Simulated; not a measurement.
# Cr4Sn8, revPBE: a self-consistent calculation at fixed positions

Program: an electronic-structure code (development build), plane waves with its own PAW datasets. The cell is disordered. It was generated, and needn't be a real material.

## Input

Lengths are in Å, energies in eV and positions fractional. Keys for the starting density, mixing and convergence are left out.

```yaml
crystal:
  lattice:
    - [5.965609, 0.501434, -1.090292]
    - [-1.031572, 7.333757, 1.657614]
    - [-0.929732, 0.169009, 5.672063]
  atoms:
    - { symbol: Cr, position: [0.636708, 0.81521, 0.081021] }
    - { symbol: Cr, position: [0.169071, 0.374401, 0.097165] }
    - { symbol: Cr, position: [0.08346, 0.331493, 0.569115] }
    - { symbol: Cr, position: [0.634106, 0.449065, 0.305848] }
    - { symbol: Sn, position: [0.432501, 0.145034, 0.537035] }
    - { symbol: Sn, position: [0.480155, 0.187715, 0.008407] }
    - { symbol: Sn, position: [0.43816, 0.780558, 0.576004] }
    - { symbol: Sn, position: [0.06478, 0.66689, 0.228752] }
    - { symbol: Sn, position: [0.866953, 0.120372, 0.899127] }
    - { symbol: Sn, position: [0.78965, 0.003465, 0.452431] }
    - { symbol: Sn, position: [0.722688, 0.486377, 0.827607] }
    - { symbol: Sn, position: [0.187298, 0.914391, 0.846661] }
kpoints:
  mp_grid: { grid: [3, 3, 4], shift: [0.0, 0.5, 0.5] }
magnetization:
  spin_polarized: false
scf:
  occupations: { method: fermi_dirac }
  lower_state_search: "off"
hamiltonian:
  pseudopotentials: { kind: paw }
  xc: revpbe
basis:
  ecutwfc: 420
```

## Result

- Free energy: -61752.7643 eV per cell, -5146.0637 eV per atom (its zero depends on the PAW datasets)
- Energy extrapolated to zero smearing: -61752.5118 eV per cell
- Valence electrons: 168
- k-points at the start of the run: 18
- Spin: not polarised

Electrons near each atom are the smooth valence density's integral over a sphere (radii in Å: Cr 1.40, Sn 1.40). The spheres may overlap, only waves up to 11 Å⁻¹ are summed, and the values aren't ionic charges.

| Atom | Electrons |
|---|---|
| Cr 1 | 13.30 |
| Cr 2 | 13.28 |
| Cr 3 | 13.19 |
| Cr 4 | 13.14 |
| Sn 5 | 12.66 |
| Sn 6 | 12.66 |
| Sn 7 | 12.50 |
| Sn 8 | 12.44 |
| Sn 9 | 12.61 |
| Sn 10 | 12.54 |
| Sn 11 | 12.40 |
| Sn 12 | 12.58 |

Long-wave Fourier components of the smooth valence density, as its integral over the cell times exp(-iG·r), in electrons:

| h k l | d, Å | Re | Im |
|---|---|---|---|
| 0 1 0 | 7.316 | 5.84 | -14.5 |
| 1 0 0 | 5.738 | -8.68 | 7.02 |
| 0 0 1 | 5.250 | 7.19 | -0.42 |
| 0 1 1 | 4.883 | 5.51 | 18.0 |
| 1 0 -1 | 4.696 | 0.63 | 2.44 |
| 1 -1 0 | 4.525 | -5.21 | 4.19 |
| 1 1 0 | 4.505 | -11.2 | -3.09 |
| 1 -1 -1 | 4.438 | 3.17 | -5.37 |
| 0 1 -1 | 3.835 | -8.93 | -15.7 |
| 0 2 0 | 3.658 | -3.17 | 13.1 |
| 1 1 -1 | 3.597 | -24.9 | -7.65 |
| 0 2 1 | 3.431 | -1.82 | 4.45 |
| 1 0 1 | 3.372 | 8.41 | 4.29 |
| 1 -2 -1 | 3.269 | -16.2 | -2.68 |

This state isn't known to be the ground state.
